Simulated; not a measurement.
# Sn7Au2, PBE: a self-consistent calculation at fixed positions

Program: an electronic-structure code (development build), plane waves with its own PAW datasets. The cell is a crystal's, with a point defect. It was generated, and needn't be a real material.

## Input

Lengths are in Å, energies in eV and positions fractional. Keys for the starting density, mixing and convergence are left out.

```yaml
crystal:
  lattice:
    - [-6.474317, 0.035736, 0.096376]
    - [0.035757, -6.307206, -0.094044]
    - [-0.1045, 3.238079, 5.772462]
  atoms:
    - { symbol: Sn, position: [0.851843, 0.792716, 0.207723] }
    - { symbol: Sn, position: [0.148713, 0.418207, 0.247452] }
    - { symbol: Sn, position: [0.66368, 0.288259, 0.241793] }
    - { symbol: Au, position: [0.017295, 0.008516, 0.010978] }
    - { symbol: Au, position: [0.512348, 0.479737, 0.974956] }
    - { symbol: Sn, position: [0.669993, 0.668426, 0.687324] }
    - { symbol: Sn, position: [0.335924, 0.045739, 0.71456] }
    - { symbol: Sn, position: [0.82582, 0.206562, 0.700212] }
    - { symbol: Sn, position: [0.165876, 0.520368, 0.712409] }
kpoints:
  mp_grid: { grid: [3, 4, 3], shift: [0.0, 0.0, 0.5] }
magnetization:
  spin_polarized: false
scf:
  occupations: { method: cold, width: 0.2674 }
  lower_state_search: "off"
hamiltonian:
  pseudopotentials: { kind: paw }
  xc: pbe
basis:
  ecutwfc: 420
```

## Result

- Free energy: -68466.6495 eV per cell, -7607.4055 eV per atom (its zero depends on the PAW datasets)
- Energy extrapolated to zero smearing: -68466.6507 eV per cell
- Valence electrons: 136
- k-points at the start of the run: 19
- Spin: not polarised

Electrons near each atom are the smooth valence density's integral over a sphere (radii in Å: Sn 1.40, Au 1.40). The spheres may overlap, only waves up to 11 Å⁻¹ are summed, and the values aren't ionic charges.

| Atom | Electrons |
|---|---|
| Sn 1 | 12.29 |
| Sn 2 | 12.37 |
| Sn 3 | 12.26 |
| Au 4 | 18.12 |
| Au 5 | 17.97 |
| Sn 6 | 12.24 |
| Sn 7 | 12.18 |
| Sn 8 | 12.26 |
| Sn 9 | 12.25 |

Long-wave Fourier components of the smooth valence density, as its integral over the cell times exp(-iG·r), in electrons:

| h k l | d, Å | Re | Im |
|---|---|---|---|
| 1 0 0 | 6.472 | 7.76 | 10.4 |
| 0 0 1 | 5.722 | 23.1 | 11.5 |
| 0 1 -1 | 5.592 | 5.05 | -4.31 |
| 0 1 0 | 5.455 | -12.5 | -11.5 |
| 1 0 1 | 4.351 | 10.5 | -10.6 |
| 1 -1 1 | 4.282 | 26.5 | -12.6 |
| 1 0 -1 | 4.225 | -6.44 | 9.99 |
| 1 1 -1 | 4.182 | 6.82 | 3.71 |
| 1 1 0 | 4.181 | 16.3 | 5.35 |
| 1 -1 0 | 4.160 | 23.8 | 0.53 |
| 0 1 -2 | 3.307 | 5.97 | 10.4 |
| 2 0 0 | 3.236 | -2.56 | -12.5 |
| 0 1 1 | 3.222 | -0.36 | 1.94 |
| 0 2 -1 | 3.152 | -10.2 | -6.23 |

This state isn't known to be the ground state.
